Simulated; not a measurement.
# Cs4C8Na2As2, r2SCAN: a self-consistent calculation at fixed positions

Program: an electronic-structure code (development build), plane waves with its own PAW datasets. The cell is a known structure type with other elements put in, at an estimated volume. It was generated, and needn't be a real material.

## Input

Lengths are in Å, energies in eV and positions fractional. Keys for the starting density, mixing and convergence are left out.

```yaml
crystal:
  lattice:
    - [8.266237, 0.0, 0.0]
    - [0.0, 6.15048, 0.0]
    - [-0.209018, 0.0, 6.045971]
  atoms:
    - { symbol: Cs, position: [0.504, 0.75, 0.2973] }
    - { symbol: Cs, position: [0.496, 0.25, 0.7027] }
    - { symbol: C, position: [0.1692, 0.75, 0.0401] }
    - { symbol: C, position: [0.8308, 0.25, 0.9599] }
    - { symbol: Cs, position: [0.1905, 0.25, 0.1673] }
    - { symbol: Cs, position: [0.8095, 0.75, 0.8327] }
    - { symbol: Na, position: [0.0186, 0.75, 0.3542] }
    - { symbol: Na, position: [0.9814, 0.25, 0.6458] }
    - { symbol: C, position: [0.1693, 0.53, 0.6414] }
    - { symbol: C, position: [0.8307, 0.03, 0.3586] }
    - { symbol: C, position: [0.8307, 0.47, 0.3586] }
    - { symbol: C, position: [0.1693, 0.97, 0.6414] }
    - { symbol: C, position: [0.4426, 0.75, 0.7969] }
    - { symbol: C, position: [0.5574, 0.25, 0.2031] }
    - { symbol: As, position: [0.2398, 0.75, 0.7843] }
    - { symbol: As, position: [0.7602, 0.25, 0.2157] }
kpoints:
  mp_grid: { grid: [2, 3, 3], shift: [0.0, 0.0, 0.0] }
magnetization:
  spin_polarized: false
scf:
  occupations: { method: fermi_dirac }
  lower_state_search: "off"
hamiltonian:
  pseudopotentials: { kind: paw }
  xc: r2scan
basis:
  ecutwfc: 500
```

## Result

- Free energy: -37428.7228 eV per cell, -2339.2952 eV per atom (its zero depends on the PAW datasets)
- Energy extrapolated to zero smearing: -37428.5246 eV per cell
- Valence electrons: 116
- k-points at the start of the run: 8
- Spin: not polarised

Electrons near each atom are the smooth valence density's integral over a sphere (radii in Å: Cs 1.40, C 1.06, Na 1.40, As 1.40). The spheres may overlap, only waves up to 11 Å⁻¹ are summed, and the values aren't ionic charges.

| Atom | Electrons |
|---|---|
| Cs 1 | 6.73 |
| Cs 2 | 6.73 |
| C 3 | 3.77 |
| C 4 | 3.77 |
| Cs 5 | 6.72 |
| Cs 6 | 6.72 |
| Na 7 | 8.63 |
| Na 8 | 8.63 |
| C 9 | 3.71 |
| C 10 | 3.71 |
| C 11 | 3.71 |
| C 12 | 3.71 |
| C 13 | 3.75 |
| C 14 | 3.75 |
| As 15 | 16.72 |
| As 16 | 16.72 |

Long-wave Fourier components of the smooth valence density, as its integral over the cell times exp(-iG·r), in electrons:

| h k l | d, Å | Re | Im |
|---|---|---|---|
| 1 0 0 | 8.261 | 13.0 | 0.00 |
| 0 0 1 | 6.046 | -1.64 | 0.00 |
| 1 0 -1 | 4.961 | -30.3 | 0.00 |
| 1 1 0 | 4.933 | 26.2 | 0.00 |
| 1 -1 0 | 4.933 | -26.2 | 0.00 |
| 1 0 1 | 4.801 | 17.2 | 0.00 |
| 0 1 1 | 4.312 | -16.7 | 0.00 |
| 0 1 -1 | 4.312 | 16.7 | 0.00 |
| 2 0 0 | 4.131 | -11.2 | 0.00 |
| 1 1 -1 | 3.862 | 0.19 | 0.00 |
| 1 -1 -1 | 3.862 | -0.19 | 0.00 |
| 1 1 1 | 3.784 | 8.45 | 0.00 |
| 1 -1 1 | 3.784 | -8.45 | 0.00 |
| 2 0 -1 | 3.467 | -13.7 | 0.00 |

This state isn't known to be the ground state.
